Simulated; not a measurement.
# Ga2Ho, PBE: a self-consistent calculation at fixed positions

Program: an electronic-structure code (development build), plane waves with its own PAW datasets. The cell is a known structure type with other elements put in, then strained and with its atoms displaced. It was generated, and needn't be a real material.

## Input

Lengths are in Å, energies in eV and positions fractional. Keys for the starting density, mixing and convergence are left out.

```yaml
crystal:
  lattice:
    - [1.9383, 3.326474, 0.026877]
    - [-1.885334, 3.295894, 0.023557]
    - [0.003572, 0.031339, 4.319125]
  atoms:
    - { symbol: Ga, position: [0.309208, 0.383586, 0.49132] }
    - { symbol: Ga, position: [0.605334, 0.704558, 0.511155] }
    - { symbol: Ho, position: [0.974352, 0.991685, 0.985787] }
kpoints:
  mp_grid: { grid: [5, 6, 4], shift: [0.0, 0.5, 0.0] }
magnetization:
  spin_polarized: false
scf:
  occupations: { method: gaussian, width: 0.0148 }
  lower_state_search: "off"
hamiltonian:
  pseudopotentials: { kind: paw }
  xc: pbe
basis:
  ecutwfc: 420
```

## Result

- Free energy: -18882.8339 eV per cell, -6294.2780 eV per atom (its zero depends on the PAW datasets)
- Energy extrapolated to zero smearing: -18882.8302 eV per cell
- Valence electrons: 47
- k-points at the start of the run: 60
- Spin: not polarised

Electrons near each atom are the smooth valence density's integral over a sphere (radii in Å: Ga 1.40, Ho 1.40). The spheres may overlap, only waves up to 11 Å⁻¹ are summed, and the values aren't ionic charges.

| Atom | Electrons |
|---|---|
| Ga 1 | 12.84 |
| Ga 2 | 12.83 |
| Ho 3 | 19.02 |

Long-wave Fourier components of the smooth valence density, as its integral over the cell times exp(-iG·r), in electrons:

| h k l | d, Å | Re | Im |
|---|---|---|---|
| 0 0 1 | 4.319 | -4.93 | 1.66 |
| 1 0 0 | 3.334 | 3.18 | -0.74 |
| 1 1 0 | 3.311 | 7.24 | 3.14 |
| 0 1 0 | 3.288 | 4.55 | 3.57 |
| 1 0 1 | 2.650 | 20.9 | 5.45 |
| 1 1 1 | 2.647 | 18.8 | 3.56 |
| 1 0 -1 | 2.628 | 22.7 | 3.86 |
| 0 1 1 | 2.624 | 19.9 | -0.54 |
| 1 1 -1 | 2.609 | 17.1 | 1.50 |
| 0 1 -1 | 2.609 | 21.7 | -3.07 |
| 0 0 2 | 2.159 | 24.5 | 1.59 |
| 2 1 0 | 1.925 | 20.7 | 6.57 |
| 1 -1 0 | 1.912 | 20.1 | 7.81 |
| 1 2 0 | 1.898 | 20.8 | -1.29 |

This state isn't known to be the ground state.
